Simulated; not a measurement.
# Pr2Cs2Ca2Se6, PBE: a self-consistent calculation at fixed positions

Program: an electronic-structure code (development build), plane waves with its own PAW datasets. The cell is a known structure type with other elements put in, then strained and with its atoms displaced. It was generated, and needn't be a real material.

## Input

Lengths are in Å, energies in eV and positions fractional. Keys for the starting density, mixing and convergence are left out.

```yaml
crystal:
  lattice:
    - [4.348652, 0.004109, -0.023744]
    - [2.166724, -7.970086, 0.004488]
    - [0.061906, 0.023053, -11.134157]
  atoms:
    - { symbol: Pr, position: [0.998763, 0.999033, 0.991928] }
    - { symbol: Pr, position: [0.997385, 2.4e-05, 0.497394] }
    - { symbol: Cs, position: [0.735513, 0.516594, 0.74682] }
    - { symbol: Cs, position: [0.265454, 0.479867, 0.247854] }
    - { symbol: Ca, position: [0.454544, 0.073598, 0.752809] }
    - { symbol: Ca, position: [0.536437, 0.912169, 0.251334] }
    - { symbol: Se, position: [0.372689, 0.242011, 0.949437] }
    - { symbol: Se, position: [0.633546, 0.763444, 0.449223] }
    - { symbol: Se, position: [0.588742, 0.764685, 0.046319] }
    - { symbol: Se, position: [0.371979, 0.239423, 0.552122] }
    - { symbol: Se, position: [0.068586, 0.881984, 0.750149] }
    - { symbol: Se, position: [0.954287, 0.114383, 0.252501] }
kpoints:
  mp_grid: { grid: [4, 3, 2], shift: [0.0, 0.5, 0.0] }
magnetization:
  spin_polarized: false
scf:
  occupations: { method: fermi_dirac }
  lower_state_search: "off"
hamiltonian:
  pseudopotentials: { kind: paw }
  xc: pbe
basis:
  ecutwfc: 420
```

## Result

- Free energy: -61675.9452 eV per cell, -5139.6621 eV per atom (its zero depends on the PAW datasets)
- Energy extrapolated to zero smearing: -61675.4224 eV per cell
- Valence electrons: 160
- k-points at the start of the run: 14
- Spin: not polarised

Electrons near each atom are the smooth valence density's integral over a sphere (radii in Å: Pr 1.40, Cs 1.40, Ca 1.40, Se 1.40). The spheres may overlap, only waves up to 11 Å⁻¹ are summed, and the values aren't ionic charges.

| Atom | Electrons |
|---|---|
| Pr 1 | 10.41 |
| Pr 2 | 10.41 |
| Cs 3 | 6.70 |
| Cs 4 | 6.70 |
| Ca 5 | 8.82 |
| Ca 6 | 8.81 |
| Se 7 | 15.12 |
| Se 8 | 15.16 |
| Se 9 | 15.14 |
| Se 10 | 15.11 |
| Se 11 | 15.23 |
| Se 12 | 15.18 |

Long-wave Fourier components of the smooth valence density, as its integral over the cell times exp(-iG·r), in electrons:

| h k l | d, Å | Re | Im |
|---|---|---|---|
| 0 0 1 | 11.134 | -0.03 | 0.94 |
| 0 1 0 | 7.972 | 50.2 | 0.76 |
| 0 1 -1 | 6.494 | -5.34 | -0.07 |
| 0 1 1 | 6.469 | 5.01 | 0.39 |
| 0 0 2 | 5.567 | 8.59 | 2.23 |
| 0 1 -2 | 4.573 | -1.53 | -2.19 |
| 0 1 2 | 4.555 | -2.60 | 1.92 |
| 1 0 0 | 4.197 | -12.2 | -4.13 |
| 1 1 0 | 4.193 | -11.8 | -3.50 |
| 0 2 0 | 3.986 | -15.9 | 2.53 |
| 1 0 1 | 3.943 | 11.4 | -2.98 |
| 1 1 1 | 3.937 | -11.8 | -2.04 |
| 1 0 -1 | 3.912 | -16.5 | -2.79 |
| 1 1 -1 | 3.912 | 16.1 | -1.88 |

This state isn't known to be the ground state.
